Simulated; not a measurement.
# Rb3Ru3O9, a composed functional: a self-consistent calculation at fixed positions

Program: an electronic-structure code (development build), plane waves with its own PAW datasets. The cell is a known structure type with other elements put in, then strained and with its atoms displaced. It was generated, and needn't be a real material.

## Input

Lengths are in Å, energies in eV and positions fractional. Keys for the starting density, mixing and convergence are left out.

```yaml
crystal:
  lattice:
    - [2.856025, 5.082771, -0.082849]
    - [-2.998276, 5.164899, -0.124661]
    - [0.099774, -3.565913, 7.413901]
  atoms:
    - { symbol: Rb, position: [0.991296, 0.012836, 0.0094] }
    - { symbol: Ru, position: [0.475482, 0.525944, 0.50647] }
    - { symbol: Rb, position: [0.219515, 0.219166, 0.662899] }
    - { symbol: Rb, position: [0.784412, 0.776032, 0.336105] }
    - { symbol: O, position: [0.489753, 0.503842, 0.002948] }
    - { symbol: O, position: [0.007396, 0.482496, 0.003861] }
    - { symbol: O, position: [0.492122, 0.021056, 0.005885] }
    - { symbol: Ru, position: [0.347232, 0.370655, 0.088074] }
    - { symbol: Ru, position: [0.639296, 0.631704, 0.906439] }
    - { symbol: O, position: [0.72996, 0.203563, 0.671217] }
    - { symbol: O, position: [0.752588, 0.715162, 0.661005] }
    - { symbol: O, position: [0.211418, 0.711363, 0.65891] }
    - { symbol: O, position: [0.254009, 0.793138, 0.338745] }
    - { symbol: O, position: [0.802502, 0.257382, 0.32202] }
    - { symbol: O, position: [0.27872, 0.26227, 0.337715] }
kpoints:
  mp_grid: { grid: [4, 4, 3], shift: [0.0, 0.0, 0.0] }
magnetization:
  spin_polarized: false
scf:
  occupations: { method: methfessel_paxton, width: 0.0518 }
  lower_state_search: "off"
hamiltonian:
  pseudopotentials: { kind: paw }
  xc: { exchange: b88, correlation: pbe }
basis:
  ecutwfc: 420
```

## Result

- Free energy: -32629.5750 eV per cell, -2175.3050 eV per atom (its zero depends on the PAW datasets)
- Energy extrapolated to zero smearing: -32629.5745 eV per cell
- Valence electrons: 129
- k-points at the start of the run: 26
- Spin: not polarised

Electrons near each atom are the smooth valence density's integral over a sphere (radii in Å: Rb 1.40, Ru 1.40, O 0.95). The spheres may overlap, only waves up to 11 Å⁻¹ are summed, and the values aren't ionic charges.

| Atom | Electrons |
|---|---|
| Rb 1 | 7.53 |
| Ru 2 | 14.91 |
| Rb 3 | 7.53 |
| Rb 4 | 7.53 |
| O 5 | 5.73 |
| O 6 | 5.92 |
| O 7 | 5.78 |
| Ru 8 | 16.37 |
| Ru 9 | 15.43 |
| O 10 | 5.38 |
| O 11 | 5.40 |
| O 12 | 5.47 |
| O 13 | 5.43 |
| O 14 | 5.38 |
| O 15 | 5.40 |

Long-wave Fourier components of the smooth valence density, as its integral over the cell times exp(-iG·r), in electrons:

| h k l | d, Å | Re | Im |
|---|---|---|---|
| 0 0 1 | 7.340 | 9.00 | -0.12 |
| 1 1 -1 | 5.031 | -26.1 | -0.69 |
| 0 1 0 | 4.972 | -26.8 | 0.25 |
| 1 0 0 | 4.887 | -23.0 | -3.07 |
| 0 1 -1 | 4.717 | 6.57 | -2.19 |
| 1 0 -1 | 4.583 | 7.92 | 3.13 |
| 1 1 0 | 4.572 | 6.99 | 1.22 |
| 1 1 -2 | 3.826 | -11.4 | 0.49 |
| 0 1 1 | 3.699 | -10.8 | -5.99 |
| 1 0 1 | 3.695 | -11.0 | -0.03 |
| 0 0 2 | 3.670 | 20.5 | -2.25 |
| 0 1 -2 | 3.399 | -3.15 | -0.04 |
| 1 0 -2 | 3.325 | -2.58 | -3.76 |
| 1 1 1 | 3.274 | -2.80 | -0.23 |

This state isn't known to be the ground state.
